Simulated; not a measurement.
# Se6Zr2, a composed functional: a self-consistent calculation at fixed positions

Program: an electronic-structure code (development build), plane waves with its own PAW datasets. The cell is a known structure type with other elements put in, at an estimated volume, with no exact symmetry. It was generated, and needn't be a real material.

## Input

Lengths are in Å, energies in eV and positions fractional. Keys for the starting density, mixing and convergence are left out.

```yaml
crystal:
  lattice:
    - [5.55826792, 0.06052479, 0.02346925]
    - [0.04217737, 3.882132, 0.03878612]
    - [-1.22663032, 0.08258971, 9.64648614]
  atoms:
    - { symbol: Se, position: [0.891521, 0.755095, 0.169538] }
    - { symbol: Se, position: [0.116372, 0.248435, 0.830784] }
    - { symbol: Se, position: [0.45135, 0.752253, 0.169673] }
    - { symbol: Se, position: [0.549257, 0.245535, 0.827948] }
    - { symbol: Zr, position: [0.728878, 0.246933, 0.342785] }
    - { symbol: Zr, position: [0.29057, 0.743938, 0.656791] }
    - { symbol: Se, position: [0.767128, 0.742862, 0.554542] }
    - { symbol: Se, position: [0.238506, 0.244686, 0.445729] }
kpoints:
  mp_grid: { grid: [3, 5, 2], shift: [0.5, 0.5, 0.5] }
magnetization:
  spin_polarized: false
scf:
  occupations: { method: fermi_dirac, width: 0.1031 }
  lower_state_search: "off"
hamiltonian:
  pseudopotentials: { kind: paw }
  xc:
    exchange: { pbe: { weight: 1.0, kappa: 1.13, mu: 0.1074 } }
    correlation: lyp
basis:
  ecutwfc: 420
```

## Result

- Free energy: -40684.9451 eV per cell, -5085.6181 eV per atom (its zero depends on the PAW datasets)
- Energy extrapolated to zero smearing: -40684.9302 eV per cell
- Valence electrons: 120
- k-points at the start of the run: 15
- Spin: not polarised

Electrons near each atom are the smooth valence density's integral over a sphere (radii in Å: Se 1.40, Zr 1.40). The spheres may overlap, only waves up to 11 Å⁻¹ are summed, and the values aren't ionic charges.

| Atom | Electrons |
|---|---|
| Se 1 | 14.98 |
| Se 2 | 14.97 |
| Se 3 | 14.92 |
| Se 4 | 14.97 |
| Zr 5 | 9.81 |
| Zr 6 | 9.82 |
| Se 7 | 15.04 |
| Se 8 | 15.05 |

Long-wave Fourier components of the smooth valence density, as its integral over the cell times exp(-iG·r), in electrons:

| h k l | d, Å | Re | Im |
|---|---|---|---|
| 0 0 1 | 9.650 | -11.6 | 0.10 |
| 1 0 0 | 5.516 | -6.47 | -0.31 |
| 1 0 -1 | 5.063 | -16.5 | 0.85 |
| 0 0 2 | 4.825 | -14.7 | -0.26 |
| 1 0 1 | 4.555 | 10.1 | -1.46 |
| 0 1 0 | 3.881 | 0.76 | -0.01 |
| 1 0 -2 | 3.874 | -3.89 | -0.49 |
| 0 1 1 | 3.626 | 23.0 | -0.61 |
| 0 1 -1 | 3.576 | -21.6 | 0.87 |
| 1 0 2 | 3.430 | 15.2 | 0.32 |
| 0 0 3 | 3.217 | -44.3 | -0.36 |
| 1 1 0 | 3.211 | -18.4 | -0.34 |
| 1 -1 0 | 3.139 | 18.1 | -0.32 |
| 1 1 -1 | 3.098 | 13.1 | 1.48 |

This state isn't known to be the ground state.
